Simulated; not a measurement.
# Ge2Pr2, r2SCAN +U: a self-consistent calculation at fixed positions

Program: an electronic-structure code (development build), plane waves with its own PAW datasets. The cell matches entry 1538162 of the Crystallography Open Database, at 1.030 times its volume per atom.

## Input

Lengths are in Å, energies in eV and positions fractional. Keys for the starting density, mixing and convergence are left out.

```yaml
crystal:
  lattice:
    - [2.25945087, 5.60469061, 0.0]
    - [2.25945087, -5.60469061, 0.0]
    - [0.0, 0.0, -4.10478692]
  atoms:
    - { symbol: Ge, position: [0.0745, 0.9255, 0.75] }
    - { symbol: Ge, position: [0.9255, 0.0745, 0.25] }
    - { symbol: Pr, position: [0.359, 0.641, 0.75], spin: 2.0 }
    - { symbol: Pr, position: [0.641, 0.359, 0.25], spin: 2.0 }
kpoints:
  mp_grid: { grid: [4, 4, 5], shift: [0.5, 0.5, 0.0] }
magnetization:
  spin_polarized: true
scf:
  occupations: { method: methfessel_paxton, width: 0.0856 }
hamiltonian:
  pseudopotentials: { kind: paw }
  xc: r2scan
  hubbard:
    projectors: all-electron-ortho-atomic
    sites: [{ species: Pr, l: f, u_eff: 2.32 }]
basis:
  ecutwfc: 500
```

## Result

- Free energy: -22506.3442 eV per cell, -5626.5860 eV per atom (its zero depends on the PAW datasets)
- Energy extrapolated to zero smearing: -22506.3447 eV per cell
- Valence electrons: 54
- k-points at the start of the run: 40 (the crystal's symmetry wasn't imposed)
- Spin: collinear
- Total spin moment of the cell: about 5.3 μB

Electrons near each atom are the smooth valence density's integral over a sphere (radii in Å: Ge 1.40, Pr 1.40). The spheres may overlap, only waves up to 11 Å⁻¹ are summed, and the values aren't ionic charges. The spin moments are the program's own, from other spheres that don't overlap.

| Atom | Electrons | Spin moment, μB |
|---|---|---|
| Ge 1 | 13.05 | -0.02 |
| Ge 2 | 13.05 | -0.02 |
| Pr 3 | 10.42 | 2.24 |
| Pr 4 | 10.42 | 2.24 |

Long-wave Fourier components of the smooth valence density, as the integral over the cell of the density times exp(-iG·r), in electrons:

| h k l | d, Å | Re | Im |
|---|---|---|---|
| 1 -1 0 | 5.605 | 10.8 | 0.00 |
| 0 1 0 | 4.191 | 10.0 | 0.00 |
| 1 0 0 | 4.191 | 10.0 | 0.00 |
| 1 -1 1 | 3.312 | 4.21 | 0.00 |
| 1 -1 -1 | 3.312 | -4.21 | 0.00 |
| 0 1 1 | 2.933 | -17.0 | 0.00 |
| 0 1 -1 | 2.933 | 17.0 | 0.00 |
| 1 0 1 | 2.933 | 17.0 | 0.00 |
| 1 0 -1 | 2.933 | -17.0 | 0.00 |
| 1 -2 0 | 2.880 | 12.3 | 0.00 |
| 2 -1 0 | 2.880 | 12.3 | 0.00 |
| 2 -2 0 | 2.802 | -15.0 | 0.00 |
| 1 -2 1 | 2.357 | 19.7 | -0.02 |
| 1 -2 -1 | 2.357 | -19.7 | -0.02 |

This state isn't known to be the ground state. An open f shell has many self-consistent states, and a run often ends in a higher one.
